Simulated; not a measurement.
# Cs2S4Ag6, a composed functional: a self-consistent calculation at fixed positions

Program: an electronic-structure code (development build), plane waves with its own PAW datasets. The cell is strained, with displaced atoms. It was generated, and needn't be a real material.

## Input

Lengths are in Å, energies in eV and positions fractional. Keys for the starting density, mixing and convergence are left out.

```yaml
crystal:
  lattice:
    - [0.036708, 4.328879, 0.022251]
    - [7.857286, -2.095798, -0.075127]
    - [3.482269, -0.012746, -8.187302]
  atoms:
    - { symbol: Cs, position: [0.12176, 0.272471, 0.95067] }
    - { symbol: Cs, position: [0.847695, 0.726726, 0.045339] }
    - { symbol: S, position: [0.200865, 0.383992, 0.321386] }
    - { symbol: S, position: [0.811522, 0.612225, 0.679206] }
    - { symbol: Ag, position: [0.583928, 0.175829, 0.360591] }
    - { symbol: Ag, position: [0.428385, 0.816334, 0.646102] }
    - { symbol: Ag, position: [0.675896, 0.364442, 0.589754] }
    - { symbol: Ag, position: [0.318014, 0.626776, 0.421453] }
    - { symbol: Ag, position: [0.062316, 0.114075, 0.597594] }
    - { symbol: Ag, position: [0.950192, 0.882788, 0.401637] }
    - { symbol: S, position: [0.518994, 0.048448, 0.765031] }
    - { symbol: S, position: [0.470061, 0.958239, 0.232216] }
kpoints:
  mp_grid: { grid: [4, 3, 3], shift: [0.0, 0.5, 0.5] }
magnetization:
  spin_polarized: false
scf:
  occupations: { method: cold, width: 0.0294 }
  lower_state_search: "off"
hamiltonian:
  pseudopotentials: { kind: paw }
  xc: { exchange: r2scan, correlation: pbesol }
basis:
  ecutwfc: 500
```

## Result

- Free energy: -60707.3563 eV per cell, -5058.9464 eV per atom (its zero depends on the PAW datasets)
- Energy extrapolated to zero smearing: -60707.3563 eV per cell
- Valence electrons: 156
- k-points at the start of the run: 19
- Spin: not polarised

Electrons near each atom are the smooth valence density's integral over a sphere (radii in Å: Cs 1.40, S 1.32, Ag 1.40). The spheres may overlap, only waves up to 11 Å⁻¹ are summed, and the values aren't ionic charges.

| Atom | Electrons |
|---|---|
| Cs 1 | 6.71 |
| Cs 2 | 6.70 |
| S 3 | 5.40 |
| S 4 | 5.41 |
| Ag 5 | 18.12 |
| Ag 6 | 18.11 |
| Ag 7 | 18.22 |
| Ag 8 | 18.14 |
| Ag 9 | 18.15 |
| Ag 10 | 18.13 |
| S 11 | 5.50 |
| S 12 | 5.46 |

Long-wave Fourier components of the smooth valence density, as the integral over the cell of the density times exp(-iG·r), in electrons:

| h k l | d, Å | Re | Im |
|---|---|---|---|
| 0 0 1 | 8.158 | -71.4 | 1.66 |
| 0 1 0 | 7.221 | 17.6 | -0.35 |
| 0 1 1 | 6.958 | -5.12 | -0.52 |
| 0 1 -1 | 4.577 | -8.75 | 1.01 |
| 0 1 2 | 4.377 | -11.9 | 0.90 |
| 1 0 0 | 4.169 | -10.3 | -0.12 |
| 1 -1 0 | 4.123 | -5.95 | 0.27 |
| 0 0 2 | 4.079 | 13.1 | -0.62 |
| 0 2 1 | 3.933 | -2.96 | -0.30 |
| 1 0 1 | 3.881 | 5.94 | 0.10 |
| 1 -1 -1 | 3.879 | 6.19 | 0.40 |
| 0 2 0 | 3.611 | -17.8 | -1.20 |
| 1 0 -1 | 3.564 | 9.64 | 2.41 |
| 1 -1 1 | 3.509 | 3.74 | 0.33 |

This state isn't known to be the ground state.
